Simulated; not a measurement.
# Ge4Pd4Li8, r2SCAN: a self-consistent calculation at fixed positions

Program: an electronic-structure code (development build), plane waves with its own PAW datasets. The cell is a known structure type with other elements put in, at an estimated volume. It was generated, and needn't be a real material.

## Input

Lengths are in Å, energies in eV and positions fractional. Keys for the starting density, mixing and convergence are left out.

```yaml
crystal:
  lattice:
    - [4.284972, 0.0, 0.0]
    - [-2.142486, 3.7109, 0.0]
    - [-2.142486, 1.236967, 13.734447]
  atoms:
    - { symbol: Ge, position: [0.28318, 0.71682, 0.84944] }
    - { symbol: Ge, position: [0.71682, 0.28318, 0.15056] }
    - { symbol: Ge, position: [0.52957, 0.47043, 0.58871] }
    - { symbol: Ge, position: [0.47043, 0.52957, 0.41129] }
    - { symbol: Pd, position: [0.96525, 0.03475, 0.89585] }
    - { symbol: Pd, position: [0.03475, 0.96525, 0.10415] }
    - { symbol: Pd, position: [0.21964, 0.78036, 0.65882] }
    - { symbol: Pd, position: [0.78036, 0.21964, 0.34118] }
    - { symbol: Li, position: [0.59294, 0.40706, 0.77882] }
    - { symbol: Li, position: [0.40706, 0.59294, 0.22118] }
    - { symbol: Li, position: [0.9038, 0.0962, 0.7115] }
    - { symbol: Li, position: [0.0962, 0.9038, 0.2885] }
    - { symbol: Li, position: [0.1586, 0.8414, 0.4757] }
    - { symbol: Li, position: [0.8414, 0.1586, 0.5243] }
    - { symbol: Li, position: [0.3451, 0.6549, 0.0352] }
    - { symbol: Li, position: [0.6549, 0.3451, 0.9648] }
kpoints:
  mp_grid: { grid: [5, 5, 2], shift: [0.0, 0.0, 0.0] }
magnetization:
  spin_polarized: false
scf:
  occupations: { method: fermi_dirac }
  lower_state_search: "off"
hamiltonian:
  pseudopotentials: { kind: paw }
  xc: r2scan
basis:
  ecutwfc: 500
```

## Result

- Free energy: -46804.1076 eV per cell, -2925.2567 eV per atom (its zero depends on the PAW datasets)
- Energy extrapolated to zero smearing: -46804.0030 eV per cell
- Valence electrons: 152
- k-points at the start of the run: 18
- Spin: not polarised

Electrons near each atom are the smooth valence density's integral over a sphere (radii in Å: Ge 1.40, Pd 1.40, Li 1.40). The spheres may overlap, only waves up to 11 Å⁻¹ are summed, and the values aren't ionic charges.

| Atom | Electrons |
|---|---|
| Ge 1 | 13.12 |
| Ge 2 | 13.12 |
| Ge 3 | 13.13 |
| Ge 4 | 13.13 |
| Pd 5 | 17.48 |
| Pd 6 | 17.48 |
| Pd 7 | 17.44 |
| Pd 8 | 17.44 |
| Li 9 | 2.97 |
| Li 10 | 2.97 |
| Li 11 | 3.03 |
| Li 12 | 3.03 |
| Li 13 | 3.02 |
| Li 14 | 3.02 |
| Li 15 | 2.94 |
| Li 16 | 2.94 |

Long-wave Fourier components of the smooth valence density, as the integral over the cell of the density times exp(-iG·r), in electrons:

| h k l | d, Å | Re | Im |
|---|---|---|---|
| 0 0 1 | 13.734 | 1.21 | 0.00 |
| 0 0 2 | 6.867 | -1.65 | 0.00 |
| 0 0 3 | 4.578 | -1.75 | 0.00 |
| 0 1 0 | 3.696 | 5.58 | 0.00 |
| 1 0 0 | 3.696 | 5.58 | 0.00 |
| 1 -1 -1 | 3.696 | 5.62 | 0.00 |
| 0 1 1 | 3.652 | -0.34 | 0.00 |
| 1 0 -1 | 3.652 | -0.34 | 0.00 |
| 1 -1 0 | 3.652 | -0.35 | 0.00 |
| 0 1 -1 | 3.491 | 53.5 | 0.00 |
| 1 0 1 | 3.491 | 53.5 | 0.00 |
| 1 -1 -2 | 3.491 | 53.5 | 0.00 |
| 0 0 4 | 3.434 | -57.5 | 0.00 |
| 0 1 2 | 3.384 | 2.72 | 0.00 |

This state isn't known to be the ground state.
